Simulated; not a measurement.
# HfCaF6, a composed functional: a self-consistent calculation at fixed positions

Program: an electronic-structure code (development build), plane waves with its own PAW datasets. The cell is a known structure type with other elements put in, at an estimated volume. It was generated, and needn't be a real material.

## Input

Lengths are in Å, energies in eV and positions fractional. Keys for the starting density, mixing and convergence are left out.

```yaml
crystal:
  lattice:
    - [2.762101, 4.784098, 0.0]
    - [-2.762101, 4.784098, 0.0]
    - [0.0, -3.189399, 4.884064]
  atoms:
    - { symbol: Hf, position: [0.0, 0.0, 0.0] }
    - { symbol: Ca, position: [0.5, 0.5, 0.5] }
    - { symbol: F, position: [0.22, 0.63, 0.775] }
    - { symbol: F, position: [0.925, 0.22, 0.775] }
    - { symbol: F, position: [0.63, 0.925, 0.775] }
    - { symbol: F, position: [0.78, 0.37, 0.225] }
    - { symbol: F, position: [0.075, 0.78, 0.225] }
    - { symbol: F, position: [0.37, 0.075, 0.225] }
kpoints:
  mp_grid: { grid: [2, 2, 2], shift: [0, 0, 0] }
magnetization:
  spin_polarized: false
scf:
  occupations: { method: fermi_dirac }
hamiltonian:
  pseudopotentials: { kind: paw }
  xc: { preset: r2scan0, exx: 0.383 }
basis:
  ecutwfc: 500
```

## Result

The hybrid ran on the mesh above. Its free energy and density were then corrected to a 4×4×4 mesh, by adding the change that an r2SCAN run showed between the two meshes.

- Free energy: -22418.1071 eV per cell, -2802.2634 eV per atom (its zero depends on the PAW datasets)
- Valence electrons: 78
- k-points at the start of the run: 4
- Spin: not polarised

Electrons near each atom are the smooth valence density's integral over a sphere (radii in Å: Hf 1.40, Ca 1.40, F 0.96). The spheres may overlap, only waves up to 11 Å⁻¹ are summed, and the values aren't ionic charges.

| Atom | Electrons |
|---|---|
| Hf 1 | 24.67 |
| Ca 2 | 8.29 |
| F 3 | 6.83 |
| F 4 | 6.83 |
| F 5 | 6.83 |
| F 6 | 6.83 |
| F 7 | 6.83 |
| F 8 | 6.83 |

Long-wave Fourier components of the smooth valence density, as the integral over the cell of the density times exp(-iG·r), in electrons:

| h k l | d, Å | Re | Im |
|---|---|---|---|
| 0 0 1 | 4.884 | 20.1 | 0.00 |
| 1 0 0 | 4.548 | 18.8 | 0.00 |
| 0 1 0 | 4.548 | 18.8 | 0.00 |
| 1 1 -1 | 4.548 | 18.8 | 0.00 |
| 1 0 -1 | 4.006 | 29.9 | 0.00 |
| 0 1 -1 | 4.006 | 29.9 | 0.00 |
| 1 1 0 | 4.006 | 29.9 | 0.00 |
| 0 1 1 | 2.908 | 20.9 | 0.00 |
| 1 0 1 | 2.908 | 20.9 | 0.00 |
| 1 1 -2 | 2.908 | 20.9 | 0.00 |
| 1 -1 0 | 2.762 | 6.74 | 0.00 |
| 2 1 -1 | 2.762 | 6.74 | 0.00 |
| 1 2 -1 | 2.762 | 6.74 | 0.00 |
| 1 0 -2 | 2.499 | 7.33 | 0.00 |

This state isn't known to be the ground state.
